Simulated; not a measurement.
# Pt6Sc4Si4, r2SCAN: a self-consistent calculation at fixed positions

Program: an electronic-structure code (development build), plane waves with its own PAW datasets. The cell is a crystal's, with a point defect. It was generated, and needn't be a real material.

## Input

Lengths are in Å, energies in eV and positions fractional. Keys for the starting density, mixing and convergence are left out.

```yaml
crystal:
  lattice:
    - [6.499085, 0.105081, -0.14719]
    - [0.143671, 8.50628, -0.004593]
    - [-0.093487, -0.002134, 4.111266]
  atoms:
    - { symbol: Pt, position: [0.393123, 0.167298, 0.989885] }
    - { symbol: Sc, position: [0.610287, 0.830324, 0.001542] }
    - { symbol: Sc, position: [0.881081, 0.326478, 0.987296] }
    - { symbol: Sc, position: [0.111292, 0.66233, 0.002122] }
    - { symbol: Pt, position: [0.180095, 0.411694, 0.48376] }
    - { symbol: Pt, position: [0.80977, 0.589684, 0.509552] }
    - { symbol: Pt, position: [0.680563, 0.086244, 0.490768] }
    - { symbol: Pt, position: [0.315771, 0.91088, 0.50039] }
    - { symbol: Pt, position: [0.006368, 0.996774, 0.007653] }
    - { symbol: Sc, position: [0.510608, 0.494228, 0.014292] }
    - { symbol: Si, position: [0.082645, 0.150172, 0.505997] }
    - { symbol: Si, position: [0.924209, 0.845087, 0.508482] }
    - { symbol: Si, position: [0.574443, 0.350916, 0.493391] }
    - { symbol: Si, position: [0.420971, 0.648402, 0.507526] }
kpoints:
  mp_grid: { grid: [3, 2, 5], shift: [0.0, 0.0, 0.5] }
magnetization:
  spin_polarized: false
scf:
  occupations: { method: fermi_dirac }
  lower_state_search: "off"
hamiltonian:
  pseudopotentials: { kind: paw }
  xc: r2scan
basis:
  ecutwfc: 500
```

## Result

- Free energy: -86351.0430 eV per cell, -6167.9316 eV per atom (its zero depends on the PAW datasets)
- Energy extrapolated to zero smearing: -86350.9268 eV per cell
- Valence electrons: 168
- k-points at the start of the run: 16
- Spin: not polarised

Electrons near each atom are the smooth valence density's integral over a sphere (radii in Å: Pt 1.40, Sc 1.40, Si 1.40). The spheres may overlap, only waves up to 11 Å⁻¹ are summed, and the values aren't ionic charges.

| Atom | Electrons |
|---|---|
| Pt 1 | 16.86 |
| Sc 2 | 9.53 |
| Sc 3 | 9.56 |
| Sc 4 | 9.57 |
| Pt 5 | 17.19 |
| Pt 6 | 17.24 |
| Pt 7 | 17.13 |
| Pt 8 | 17.21 |
| Pt 9 | 17.26 |
| Sc 10 | 10.18 |
| Si 11 | 3.81 |
| Si 12 | 3.89 |
| Si 13 | 3.93 |
| Si 14 | 3.95 |

Long-wave Fourier components of the smooth valence density, as its integral over the cell times exp(-iG·r), in electrons:

| h k l | d, Å | Re | Im |
|---|---|---|---|
| 0 1 0 | 8.503 | 10.0 | -5.70 |
| 1 0 0 | 6.491 | 0.21 | -3.50 |
| 1 1 0 | 5.244 | -10.3 | 1.49 |
| 1 -1 0 | 5.079 | -3.87 | -7.87 |
| 0 2 0 | 4.251 | 24.3 | -4.51 |
| 0 0 1 | 4.108 | -3.74 | -1.20 |
| 0 1 1 | 3.699 | 7.71 | -5.12 |
| 0 1 -1 | 3.699 | 8.30 | -5.43 |
| 1 2 0 | 3.612 | 26.8 | 5.07 |
| 1 0 -1 | 3.545 | 2.20 | -3.04 |
| 1 -2 0 | 3.504 | -12.2 | -2.79 |
| 1 0 1 | 3.402 | 0.16 | -3.02 |
| 1 1 -1 | 3.293 | 15.6 | 3.46 |
| 1 -1 -1 | 3.251 | 19.2 | -5.34 |

This state isn't known to be the ground state.
